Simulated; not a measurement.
# YB2Au2, r2SCAN: a self-consistent calculation at fixed positions

Program: an electronic-structure code (development build), plane waves with its own PAW datasets. The cell is a known structure type with other elements put in, then strained and with its atoms displaced. It was generated, and needn't be a real material.

## Input

Lengths are in Å, energies in eV and positions fractional. Keys for the starting density, mixing and convergence are left out.

```yaml
crystal:
  lattice:
    - [0.015124, 4.020156, 0.004626]
    - [4.012654, 0.015124, 0.018901]
    - [1.991509, 2.012163, -4.767185]
  atoms:
    - { symbol: "Y", position: [0.008495, 0.99889, 0.994314] }
    - { symbol: B, position: [0.387627, 0.380489, 0.233532] }
    - { symbol: B, position: [0.61515, 0.607945, 0.776928] }
    - { symbol: Au, position: [0.777213, 0.245488, 0.498152] }
    - { symbol: Au, position: [0.245972, 0.767186, 0.489915] }
kpoints:
  mp_grid: { grid: [5, 5, 4], shift: [0.0, 0.0, 0.0] }
magnetization:
  spin_polarized: false
scf:
  occupations: { method: fermi_dirac }
  lower_state_search: "off"
hamiltonian:
  pseudopotentials: { kind: paw }
  xc: r2scan
basis:
  ecutwfc: 500
```

## Result

- Free energy: -30499.8788 eV per cell, -6099.9758 eV per atom (its zero depends on the PAW datasets)
- Energy extrapolated to zero smearing: -30499.8459 eV per cell
- Valence electrons: 55
- k-points at the start of the run: 51
- Spin: not polarised

Electrons near each atom are the smooth valence density's integral over a sphere (radii in Å: Y 1.40, B 1.15, Au 1.40). The spheres may overlap, only waves up to 11 Å⁻¹ are summed, and the values aren't ionic charges.

| Atom | Electrons |
|---|---|
| Y 1 | 8.80 |
| B 2 | 2.57 |
| B 3 | 2.50 |
| Au 4 | 18.13 |
| Au 5 | 18.13 |

Long-wave Fourier components of the smooth valence density, as its integral over the cell times exp(-iG·r), in electrons:

| h k l | d, Å | Re | Im |
|---|---|---|---|
| 0 0 1 | 4.779 | -22.5 | -0.90 |
| 0 1 0 | 3.712 | 5.63 | -0.12 |
| 1 0 0 | 3.709 | 6.43 | -0.51 |
| 1 0 1 | 3.703 | 0.38 | 0.12 |
| 0 1 1 | 3.687 | 2.59 | 0.27 |
| 1 1 1 | 2.851 | -15.0 | 1.63 |
| 1 -1 0 | 2.829 | -14.7 | 0.32 |
| 0 1 -1 | 2.506 | 3.22 | 0.09 |
| 1 0 -1 | 2.500 | 3.62 | -0.19 |
| 1 0 2 | 2.494 | 7.90 | 0.01 |
| 0 1 2 | 2.484 | 5.27 | 0.30 |
| 1 1 0 | 2.457 | 23.2 | -2.32 |
| 1 -1 1 | 2.440 | 22.7 | -0.04 |
| 1 1 2 | 2.439 | 22.9 | -0.63 |

This state isn't known to be the ground state.
